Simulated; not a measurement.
# MnBr2, PBE0: a self-consistent calculation at fixed positions

Program: an electronic-structure code (development build), plane waves with its own PAW datasets. The cell is strained, with displaced atoms. It was generated, and needn't be a real material.

## Input

Lengths are in Å, energies in eV and positions fractional. Keys for the starting density, mixing and convergence are left out.

```yaml
crystal:
  lattice:
    - [3.937198, 0.035656, -0.072896]
    - [-1.937719, 3.288868, 0.078013]
    - [-0.118122, 0.077772, 6.356351]
  atoms:
    - { symbol: Mn, position: [0.986621, 0.048279, 0.984019] }
    - { symbol: Br, position: [0.345028, 0.697984, 0.243315] }
    - { symbol: Br, position: [0.694886, 0.349451, 0.75312] }
kpoints:
  mp_grid: { grid: [3, 3, 2], shift: [0, 0, 0] }
magnetization:
  spin_polarized: false
scf:
  occupations: { method: fermi_dirac }
hamiltonian:
  pseudopotentials: { kind: paw }
  xc: pbe0
basis:
  ecutwfc: 420
```

## Result

The hybrid ran on the mesh above. Its free energy and density were then corrected to a 5×5×3 mesh, by adding the change that a PBE run showed between the two meshes.

- Free energy: -9466.8571 eV per cell, -3155.6190 eV per atom (its zero depends on the PAW datasets)
- Valence electrons: 29
- k-points at the start of the run: 10
- Spin: not polarised

Electrons near each atom are the smooth valence density's integral over a sphere (radii in Å: Mn 1.40, Br 1.40). The spheres may overlap, only waves up to 11 Å⁻¹ are summed, and the values aren't ionic charges.

| Atom | Electrons |
|---|---|
| Mn 1 | 13.91 |
| Br 2 | 6.05 |
| Br 3 | 6.10 |

Long-wave Fourier components of the smooth valence density, as its integral over the cell times exp(-iG·r), in electrons:

| h k l | d, Å | Re | Im |
|---|---|---|---|
| 0 0 1 | 6.351 | 13.8 | 1.33 |
| 1 0 0 | 3.410 | 7.86 | 1.34 |
| 1 -1 0 | 3.353 | 6.10 | 4.05 |
| 0 1 0 | 3.305 | 7.35 | -2.81 |
| 0 0 2 | 3.176 | 4.19 | 2.01 |
| 1 0 -1 | 3.029 | 15.4 | -0.85 |
| 1 -1 -1 | 3.022 | 5.12 | 2.94 |
| 1 0 1 | 2.980 | 5.04 | 2.52 |
| 0 1 1 | 2.963 | 14.8 | -2.73 |
| 1 -1 1 | 2.912 | 13.1 | 4.90 |
| 0 1 -1 | 2.902 | 4.54 | -3.24 |
| 1 -1 -2 | 2.359 | 10.2 | 1.66 |
| 1 0 -2 | 2.347 | 10.2 | -1.26 |
| 0 1 2 | 2.320 | 10.1 | -1.06 |

A later search on this cell and these settings reached a state 37 meV per atom lower, so the state above isn't the ground state.
